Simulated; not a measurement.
# P4Bi2, a composed functional: a self-consistent calculation at fixed positions

Program: an electronic-structure code (development build), plane waves with its own PAW datasets. The cell is a known structure type with other elements put in, at an estimated volume. It was generated, and needn't be a real material.

## Input

Lengths are in Å, energies in eV and positions fractional. Keys for the starting density, mixing and convergence are left out.

```yaml
crystal:
  lattice:
    - [0.0, 3.462883, 0.0]
    - [4.645598, -1.731442, 0.0]
    - [-0.643454, 1.731442, -7.112235]
  atoms:
    - { symbol: P, position: [0.138, 0.2519, 0.9759] }
    - { symbol: P, position: [0.862, 0.7481, 0.0241] }
    - { symbol: P, position: [0.5988, 0.8008, 0.6032] }
    - { symbol: P, position: [0.4012, 0.1992, 0.3968] }
    - { symbol: Bi, position: [0.8418, 0.3901, 0.7065] }
    - { symbol: Bi, position: [0.1582, 0.6099, 0.2935] }
kpoints:
  mp_grid: { grid: [6, 4, 3], shift: [0.0, 0.0, 0.0] }
magnetization:
  spin_polarized: false
scf:
  occupations: { method: fermi_dirac }
  lower_state_search: "off"
hamiltonian:
  pseudopotentials: { kind: paw }
  xc: { exchange: { rpw86: 0.21, slater: 0.79 }, correlation: pbe }
basis:
  ecutwfc: 420
```

## Result

- Free energy: -27070.9752 eV per cell, -4511.8292 eV per atom (its zero depends on the PAW datasets)
- Energy extrapolated to zero smearing: -27070.9200 eV per cell
- Valence electrons: 50
- k-points at the start of the run: 38
- Spin: not polarised

Electrons near each atom are the smooth valence density's integral over a sphere (radii in Å: P 1.39, Bi 1.40). The spheres may overlap, only waves up to 11 Å⁻¹ are summed, and the values aren't ionic charges.

| Atom | Electrons |
|---|---|
| P 1 | 4.42 |
| P 2 | 4.42 |
| P 3 | 4.36 |
| P 4 | 4.36 |
| Bi 5 | 12.99 |
| Bi 6 | 12.99 |

Long-wave Fourier components of the smooth valence density, as its integral over the cell times exp(-iG·r), in electrons:

| h k l | d, Å | Re | Im |
|---|---|---|---|
| 0 0 1 | 7.112 | -5.47 | 0.00 |
| 0 1 0 | 4.627 | -15.1 | 0.00 |
| 0 1 -1 | 4.049 | -7.32 | 0.00 |
| 0 1 1 | 3.728 | 12.2 | 0.00 |
| 0 0 2 | 3.556 | -9.98 | 0.00 |
| 1 0 0 | 3.184 | 8.40 | 0.00 |
| 1 -1 1 | 3.184 | 8.39 | 0.00 |
| 1 0 1 | 3.141 | -11.8 | 0.00 |
| 1 -1 0 | 3.141 | -11.7 | 0.00 |
| 0 1 -2 | 2.951 | 11.5 | 0.00 |
| 1 0 -1 | 2.717 | 13.2 | 0.00 |
| 1 -1 2 | 2.717 | 13.3 | 0.00 |
| 0 1 2 | 2.704 | 7.90 | 0.00 |
| 1 0 2 | 2.638 | 2.40 | 0.00 |

This state isn't known to be the ground state.
